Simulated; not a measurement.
# C2Fe2S6, r2SCAN: a self-consistent calculation at fixed positions

Program: an electronic-structure code (development build), plane waves with its own PAW datasets. The cell is a known structure type with other elements put in, at an estimated volume. It was generated, and needn't be a real material.

## Input

Lengths are in Å, energies in eV and positions fractional. Keys for the starting density, mixing and convergence are left out.

```yaml
crystal:
  lattice:
    - [5.747262, 0.0, 0.0]
    - [-2.873631, 4.977275, 0.0]
    - [-2.873631, 1.659092, 6.054577]
  atoms:
    - { symbol: C, position: [0.5569, 0.4431, 0.6707] }
    - { symbol: Fe, position: [0.8313, 0.1687, 0.4939] }
    - { symbol: Fe, position: [0.1658, 0.8342, 0.4974] }
    - { symbol: S, position: [0.5697, 0.0582, 0.7438] }
    - { symbol: S, position: [0.9418, 0.7677, 0.7438] }
    - { symbol: S, position: [0.2323, 0.4303, 0.7438] }
    - { symbol: C, position: [0.4437, 0.5563, 0.3311] }
    - { symbol: S, position: [0.4115, 0.917, 0.24] }
    - { symbol: S, position: [0.083, 0.2545, 0.24] }
    - { symbol: S, position: [0.7455, 0.5885, 0.24] }
kpoints:
  mp_grid: { grid: [4, 4, 3], shift: [0.5, 0.5, 0.0] }
magnetization:
  spin_polarized: false
scf:
  occupations: { method: fermi_dirac }
  lower_state_search: "off"
hamiltonian:
  pseudopotentials: { kind: paw }
  xc: r2scan
basis:
  ecutwfc: 500
```

## Result

- Free energy: -14905.8074 eV per cell, -1490.5807 eV per atom (its zero depends on the PAW datasets)
- Energy extrapolated to zero smearing: -14905.6445 eV per cell
- Valence electrons: 76
- k-points at the start of the run: 24
- Spin: not polarised

Electrons near each atom are the smooth valence density's integral over a sphere (radii in Å: C 1.06, Fe 1.40, S 1.32). The spheres may overlap, only waves up to 11 Å⁻¹ are summed, and the values aren't ionic charges.

| Atom | Electrons |
|---|---|
| C 1 | 3.36 |
| Fe 2 | 15.55 |
| Fe 3 | 15.73 |
| S 4 | 5.22 |
| S 5 | 5.22 |
| S 6 | 5.22 |
| C 7 | 3.53 |
| S 8 | 5.25 |
| S 9 | 5.25 |
| S 10 | 5.25 |

Long-wave Fourier components of the smooth valence density, as its integral over the cell times exp(-iG·r), in electrons:

| h k l | d, Å | Re | Im |
|---|---|---|---|
| 0 0 1 | 6.055 | -31.9 | -0.78 |
| 0 1 0 | 4.800 | 8.44 | 0.89 |
| 1 -1 -1 | 4.800 | 8.44 | 0.89 |
| 1 0 0 | 4.800 | 8.44 | -0.89 |
| 0 1 1 | 4.365 | -9.84 | 0.31 |
| 1 0 -1 | 4.365 | -9.84 | -0.31 |
| 1 -1 0 | 4.365 | -9.84 | 0.31 |
| 0 1 -1 | 3.355 | -10.4 | -0.07 |
| 1 0 1 | 3.355 | -10.4 | 0.07 |
| 1 -1 -2 | 3.355 | -10.4 | -0.07 |
| 0 0 2 | 3.027 | 5.57 | -0.29 |
| 0 1 2 | 2.934 | 12.1 | -0.09 |
| 1 0 -2 | 2.934 | 12.1 | 0.09 |
| 1 -1 1 | 2.934 | 12.1 | -0.09 |

This state isn't known to be the ground state.
